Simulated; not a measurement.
# Cd3Rh, a composed functional: a self-consistent calculation at fixed positions

Program: an electronic-structure code (development build), plane waves with its own PAW datasets. The cell is a known structure type with other elements put in, then strained and with its atoms displaced. It was generated, and needn't be a real material.

## Input

Lengths are in Å, energies in eV and positions fractional. Keys for the starting density, mixing and convergence are left out.

```yaml
crystal:
  lattice:
    - [4.076971, 0.080686, -0.076119]
    - [0.080686, 4.032983, 0.071547]
    - [-0.076119, 0.071547, 3.988148]
  atoms:
    - { symbol: Cd, position: [0.035542, 0.495219, 0.471667] }
    - { symbol: Cd, position: [0.541019, 0.950008, 0.510032] }
    - { symbol: Cd, position: [0.475995, 0.481452, 0.964209] }
    - { symbol: Rh, position: [0.072582, 0.999092, 0.991559] }
kpoints:
  mp_grid: { grid: [5, 5, 5], shift: [0.0, 0.5, 0.0] }
magnetization:
  spin_polarized: false
scf:
  occupations: { method: fermi_dirac }
  lower_state_search: "off"
hamiltonian:
  pseudopotentials: { kind: paw }
  xc:
    exchange: { pbe: { weight: 1.0, kappa: 0.635, mu: 0.2726 } }
    correlation: { pbe: { weight: 1.0, beta: 0.0618 } }
basis:
  ecutwfc: 420
```

## Result

- Free energy: -31312.0190 eV per cell, -7828.0048 eV per atom (its zero depends on the PAW datasets)
- Energy extrapolated to zero smearing: -31311.9860 eV per cell
- Valence electrons: 77
- k-points at the start of the run: 63
- Spin: not polarised

Electrons near each atom are the smooth valence density's integral over a sphere (radii in Å: Cd 1.40, Rh 1.40). The spheres may overlap, only waves up to 11 Å⁻¹ are summed, and the values aren't ionic charges.

| Atom | Electrons |
|---|---|
| Cd 1 | 19.06 |
| Cd 2 | 19.05 |
| Cd 3 | 19.13 |
| Rh 4 | 16.36 |

Long-wave Fourier components of the smooth valence density, as its integral over the cell times exp(-iG·r), in electrons:

| h k l | d, Å | Re | Im |
|---|---|---|---|
| 1 0 0 | 4.072 | -3.71 | -7.68 |
| 0 1 0 | 4.029 | -3.31 | 2.65 |
| 0 0 1 | 3.984 | -2.80 | 2.41 |
| 1 1 0 | 2.924 | -3.97 | 0.67 |
| 1 0 -1 | 2.905 | -3.21 | -1.54 |
| 0 1 1 | 2.886 | -1.83 | -4.35 |
| 1 -1 0 | 2.807 | -1.33 | 6.08 |
| 1 0 1 | 2.794 | -3.28 | -12.1 |
| 0 1 -1 | 2.782 | -1.88 | -5.67 |
| 1 1 -1 | 2.359 | 39.6 | -6.27 |
| 1 1 1 | 2.356 | 39.5 | 1.74 |
| 1 -1 -1 | 2.354 | 37.7 | -16.2 |
| 1 -1 1 | 2.240 | 36.2 | -7.45 |
| 2 0 0 | 2.036 | 29.9 | -11.4 |

This state isn't known to be the ground state.
